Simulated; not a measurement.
# WSr2O6Co, LDA: a self-consistent calculation at fixed positions

Program: an electronic-structure code (development build), plane waves with its own PAW datasets. The cell is disordered. It was generated, and needn't be a real material.

## Input

Lengths are in Å, energies in eV and positions fractional. Keys for the starting density, mixing and convergence are left out.

```yaml
crystal:
  lattice:
    - [5.769391, 0.430739, 0.26929]
    - [-0.447923, 4.460724, 0.610383]
    - [0.861906, 0.557288, 5.294234]
  atoms:
    - { symbol: W, position: [0.367076, 0.07658, 0.750914] }
    - { symbol: Sr, position: [0.615953, 0.499482, 0.954736] }
    - { symbol: Sr, position: [0.691434, 0.872896, 0.351925] }
    - { symbol: O, position: [0.351324, 0.492324, 0.417504] }
    - { symbol: O, position: [0.076926, 0.848848, 0.075196] }
    - { symbol: O, position: [0.315477, 0.157518, 0.332763] }
    - { symbol: O, position: [0.920501, 0.364575, 0.285772] }
    - { symbol: O, position: [0.945614, 0.550176, 0.569637] }
    - { symbol: O, position: [0.972325, 0.205401, 0.999618] }
    - { symbol: Co, position: [0.177392, 0.568044, 0.785195] }
kpoints:
  mp_grid: { grid: [3, 4, 4], shift: [0.5, 0.5, 0.5] }
magnetization:
  spin_polarized: false
scf:
  occupations: { method: cold, width: 0.017 }
  lower_state_search: "off"
hamiltonian:
  pseudopotentials: { kind: paw }
  xc: lda
basis:
  ecutwfc: 420
```

## Result

- Free energy: -25398.2242 eV per cell, -2539.8224 eV per atom (its zero depends on the PAW datasets)
- Energy extrapolated to zero smearing: -25398.2241 eV per cell
- Valence electrons: 87
- k-points at the start of the run: 24
- Spin: not polarised

Electrons near each atom are the smooth valence density's integral over a sphere (radii in Å: W 1.40, Sr 1.40, O 0.95, Co 1.39). The spheres may overlap, only waves up to 11 Å⁻¹ are summed, and the values aren't ionic charges.

| Atom | Electrons |
|---|---|
| W 1 | 12.30 |
| Sr 2 | 8.28 |
| Sr 3 | 8.30 |
| O 4 | 5.47 |
| O 5 | 5.42 |
| O 6 | 5.41 |
| O 7 | 5.36 |
| O 8 | 5.48 |
| O 9 | 5.49 |
| Co 10 | 16.99 |

Long-wave Fourier components of the smooth valence density, as its integral over the cell times exp(-iG·r), in electrons:

| h k l | d, Å | Re | Im |
|---|---|---|---|
| 1 0 0 | 5.646 | 5.61 | -16.5 |
| 0 0 1 | 5.131 | 2.57 | 9.03 |
| 0 1 0 | 4.405 | -12.6 | -1.43 |
| 1 0 1 | 4.303 | 23.2 | -0.91 |
| 0 1 1 | 3.797 | -3.25 | -10.2 |
| 1 -1 0 | 3.595 | -7.83 | 0.10 |
| 1 0 -1 | 3.436 | -10.8 | 0.65 |
| 1 1 0 | 3.363 | -10.3 | 5.21 |
| 1 1 1 | 3.316 | 7.00 | -8.75 |
| 0 1 -1 | 3.019 | 5.91 | 8.03 |
| 1 -1 -1 | 3.008 | -1.05 | 10.8 |
| 1 -1 1 | 2.884 | 3.57 | -14.9 |
| 2 0 0 | 2.823 | -3.14 | 1.22 |
| 2 0 1 | 2.744 | 12.1 | -17.9 |

This state isn't known to be the ground state.
